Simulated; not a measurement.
# B6Th, PBE: a self-consistent calculation at fixed positions

Program: an electronic-structure code (development build), plane waves with its own PAW datasets. The cell matches entry 1511649 of the Crystallography Open Database, at 0.993 times its volume per atom.

## Input

Lengths are in Å, energies in eV and positions fractional. Keys for the starting density, mixing and convergence are left out.

```yaml
crystal:
  lattice:
    - [4.083704, 0.0, 0.0]
    - [0.0, 4.083704, 0.0]
    - [0.0, 0.0, 4.083704]
  atoms:
    - { symbol: B, position: [0.197, 0.5, 0.5] }
    - { symbol: B, position: [0.5, 0.197, 0.5] }
    - { symbol: B, position: [0.803, 0.5, 0.5] }
    - { symbol: B, position: [0.5, 0.803, 0.5] }
    - { symbol: B, position: [0.5, 0.5, 0.197] }
    - { symbol: B, position: [0.5, 0.5, 0.803] }
    - { symbol: Th, position: [0.0, 0.0, 0.0] }
kpoints:
  mp_grid: { grid: [5, 5, 5], shift: [0.5, 0.5, 0.5] }
magnetization:
  spin_polarized: false
scf:
  occupations: { method: fermi_dirac }
  lower_state_search: "off"
hamiltonian:
  pseudopotentials: { kind: paw }
  xc: pbe
basis:
  ecutwfc: 420
```

## Result

- Free energy: -14172.6162 eV per cell, -2024.6595 eV per atom (its zero depends on the PAW datasets)
- Energy extrapolated to zero smearing: -14172.5989 eV per cell
- Valence electrons: 30
- k-points at the start of the run: 10
- Spin: not polarised

Electrons near each atom are the smooth valence density's integral over a sphere (radii in Å: B 1.15, Th 1.40). The spheres may overlap, only waves up to 11 Å⁻¹ are summed, and the values aren't ionic charges.

| Atom | Electrons |
|---|---|
| B 1 | 3.71 |
| B 2 | 3.71 |
| B 3 | 3.71 |
| B 4 | 3.71 |
| B 5 | 3.71 |
| B 6 | 3.71 |
| Th 7 | 8.56 |

Long-wave Fourier components of the smooth valence density, as its integral over the cell times exp(-iG·r), in electrons:

| h k l | d, Å | Re | Im |
|---|---|---|---|
| 0 0 1 | 4.084 | -0.49 | 0.00 |
| 0 1 0 | 4.084 | -0.49 | 0.00 |
| 1 0 0 | 4.084 | -0.49 | 0.00 |
| 0 1 1 | 2.888 | 4.39 | 0.00 |
| 0 1 -1 | 2.888 | 4.39 | 0.00 |
| 1 0 1 | 2.888 | 4.39 | 0.00 |
| 1 0 -1 | 2.888 | 4.39 | 0.00 |
| 1 1 0 | 2.888 | 4.39 | 0.00 |
| 1 -1 0 | 2.888 | 4.39 | 0.00 |
| 1 1 1 | 2.358 | 3.93 | 0.00 |
| 1 1 -1 | 2.358 | 3.93 | 0.00 |
| 1 -1 1 | 2.358 | 3.93 | 0.00 |
| 1 -1 -1 | 2.358 | 3.93 | 0.00 |
| 0 0 2 | 2.042 | 2.68 | 0.00 |

This state isn't known to be the ground state.
